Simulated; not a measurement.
# B2Ru3, a composed functional: a self-consistent calculation at fixed positions

Program: an electronic-structure code (development build), plane waves with its own PAW datasets. The cell is a crystal's, with a point defect. It was generated, and needn't be a real material.

## Input

Lengths are in Å, energies in eV and positions fractional. Keys for the starting density, mixing and convergence are left out.

```yaml
crystal:
  lattice:
    - [5.426295, 0.008496, 0.006899]
    - [-2.70579, 4.698207, -0.001891]
    - [0.003734, 0.000974, 2.942077]
  atoms:
    - { symbol: B, position: [0.359542, 0.640092, 0.01029] }
    - { symbol: B, position: [0.666968, 0.306098, 0.978233] }
    - { symbol: Ru, position: [0.492355, 0.993139, 0.521668] }
    - { symbol: Ru, position: [0.507861, 0.499633, 0.508165] }
    - { symbol: Ru, position: [0.042011, 0.518284, 0.430639] }
kpoints:
  mp_grid: { grid: [4, 4, 6], shift: [0.0, 0.0, 0.5] }
magnetization:
  spin_polarized: false
scf:
  occupations: { method: fermi_dirac }
  lower_state_search: "off"
hamiltonian:
  pseudopotentials: { kind: paw }
  xc: { exchange: { rpw86: 0.11, b88: 0.89 }, correlation: pbe }
basis:
  ecutwfc: 420
```

## Result

- Free energy: -18004.5142 eV per cell, -3600.9028 eV per atom (its zero depends on the PAW datasets)
- Energy extrapolated to zero smearing: -18004.3960 eV per cell
- Valence electrons: 54
- k-points at the start of the run: 48
- Spin: not polarised

Electrons near each atom are the smooth valence density's integral over a sphere (radii in Å: B 1.15, Ru 1.40). The spheres may overlap, only waves up to 11 Å⁻¹ are summed, and the values aren't ionic charges.

| Atom | Electrons |
|---|---|
| B 1 | 3.60 |
| B 2 | 3.19 |
| Ru 3 | 15.47 |
| Ru 4 | 15.58 |
| Ru 5 | 15.42 |

Long-wave Fourier components of the smooth valence density, as its integral over the cell times exp(-iG·r), in electrons:

| h k l | d, Å | Re | Im |
|---|---|---|---|
| 1 0 0 | 4.706 | -15.6 | -3.16 |
| 0 1 0 | 4.702 | -14.8 | 1.64 |
| 1 -1 0 | 4.694 | -14.4 | 1.68 |
| 0 0 1 | 2.942 | -24.6 | -2.13 |
| 1 1 0 | 2.718 | -5.72 | 2.33 |
| 2 -1 0 | 2.713 | -5.75 | 4.09 |
| 1 -2 0 | 2.711 | -6.57 | -0.51 |
| 1 0 1 | 2.498 | 6.69 | -2.78 |
| 1 -1 1 | 2.495 | 7.00 | 2.18 |
| 0 1 1 | 2.495 | 6.81 | 2.73 |
| 0 1 -1 | 2.493 | 5.70 | -5.30 |
| 1 0 -1 | 2.492 | 8.76 | 6.70 |
| 1 -1 -1 | 2.491 | 5.55 | -2.95 |
| 2 0 0 | 2.353 | 20.4 | -3.67 |

This state isn't known to be the ground state.
